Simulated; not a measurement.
# Cu4Fe2Sn2S8Se, r2SCAN: a self-consistent calculation at fixed positions

Program: an electronic-structure code (development build), plane waves with its own PAW datasets. The cell is a crystal's, with a point defect. It was generated, and needn't be a real material.

## Input

Lengths are in Å, energies in eV and positions fractional. Keys for the starting density, mixing and convergence are left out.

```yaml
crystal:
  lattice:
    - [-2.861684, 2.861325, 5.628742]
    - [5.723102, 0.001185, -0.000737]
    - [2.864054, 8.581837, -5.626452]
  atoms:
    - { symbol: Cu, position: [0.141037, 0.234113, 0.63543] }
    - { symbol: Cu, position: [0.638519, 0.248386, 0.126641] }
    - { symbol: Cu, position: [0.3703, 0.758807, 0.872163] }
    - { symbol: Cu, position: [0.882998, 0.743306, 0.374802] }
    - { symbol: Fe, position: [0.9993, 0.020899, 0.998399] }
    - { symbol: Fe, position: [0.489444, 0.004636, 0.498158] }
    - { symbol: Sn, position: [0.24316, 0.484969, 0.249608] }
    - { symbol: Sn, position: [0.74195, 0.495574, 0.745849] }
    - { symbol: S, position: [0.169307, 0.600982, 0.451149] }
    - { symbol: S, position: [0.68326, 0.63869, 0.945579] }
    - { symbol: S, position: [0.338255, 0.906149, 0.067626] }
    - { symbol: S, position: [0.813941, 0.906648, 0.547169] }
    - { symbol: S, position: [0.431048, 0.117079, 0.68788] }
    - { symbol: S, position: [0.914659, 0.095396, 0.189732] }
    - { symbol: S, position: [0.079117, 0.375127, 0.815783] }
    - { symbol: S, position: [0.567667, 0.371022, 0.311264] }
    - { symbol: Se, position: [0.452177, 0.457949, 0.51178] }
kpoints:
  mp_grid: { grid: [3, 4, 2], shift: [0.0, 0.0, 0.0] }
magnetization:
  spin_polarized: false
scf:
  occupations: { method: fermi_dirac }
  lower_state_search: "off"
hamiltonian:
  pseudopotentials: { kind: paw }
  xc: r2scan
basis:
  ecutwfc: 500
```

## Result

- Free energy: -60295.1573 eV per cell, -3546.7740 eV per atom (its zero depends on the PAW datasets)
- Energy extrapolated to zero smearing: -60294.9007 eV per cell
- Valence electrons: 200
- k-points at the start of the run: 14
- Spin: not polarised

Electrons near each atom are the smooth valence density's integral over a sphere (radii in Å: Cu 1.40, Fe 1.40, Sn 1.40, S 1.32, Se 1.40). The spheres may overlap, only waves up to 11 Å⁻¹ are summed, and the values aren't ionic charges.

| Atom | Electrons |
|---|---|
| Cu 1 | 18.56 |
| Cu 2 | 18.46 |
| Cu 3 | 18.34 |
| Cu 4 | 18.40 |
| Fe 5 | 15.22 |
| Fe 6 | 15.34 |
| Sn 7 | 12.16 |
| Sn 8 | 12.14 |
| S 9 | 5.41 |
| S 10 | 5.26 |
| S 11 | 5.27 |
| S 12 | 5.30 |
| S 13 | 5.53 |
| S 14 | 5.33 |
| S 15 | 5.31 |
| S 16 | 5.37 |
| Se 17 | 15.27 |

Long-wave Fourier components of the smooth valence density, as its integral over the cell times exp(-iG·r), in electrons:

| h k l | d, Å | Re | Im |
|---|---|---|---|
| 0 0 1 | 10.199 | -15.3 | 1.42 |
| 1 0 0 | 6.276 | -13.7 | -5.58 |
| 1 0 -1 | 5.628 | -8.85 | 8.99 |
| 1 -1 -1 | 5.102 | -9.47 | 1.97 |
| 1 0 1 | 5.101 | 24.1 | 3.19 |
| 0 1 0 | 5.101 | -3.59 | -7.97 |
| 0 0 2 | 5.100 | 17.2 | -2.17 |
| 0 1 1 | 4.992 | 14.0 | 2.45 |
| 1 -1 0 | 4.991 | 13.5 | -1.28 |
| 1 -1 -2 | 4.229 | 11.2 | 4.61 |
| 0 1 -1 | 4.227 | 12.9 | 1.25 |
| 1 0 -2 | 4.189 | -12.8 | -6.15 |
| 0 1 2 | 4.047 | -31.4 | -1.97 |
| 1 -1 1 | 4.045 | -30.9 | 8.66 |

This state isn't known to be the ground state.
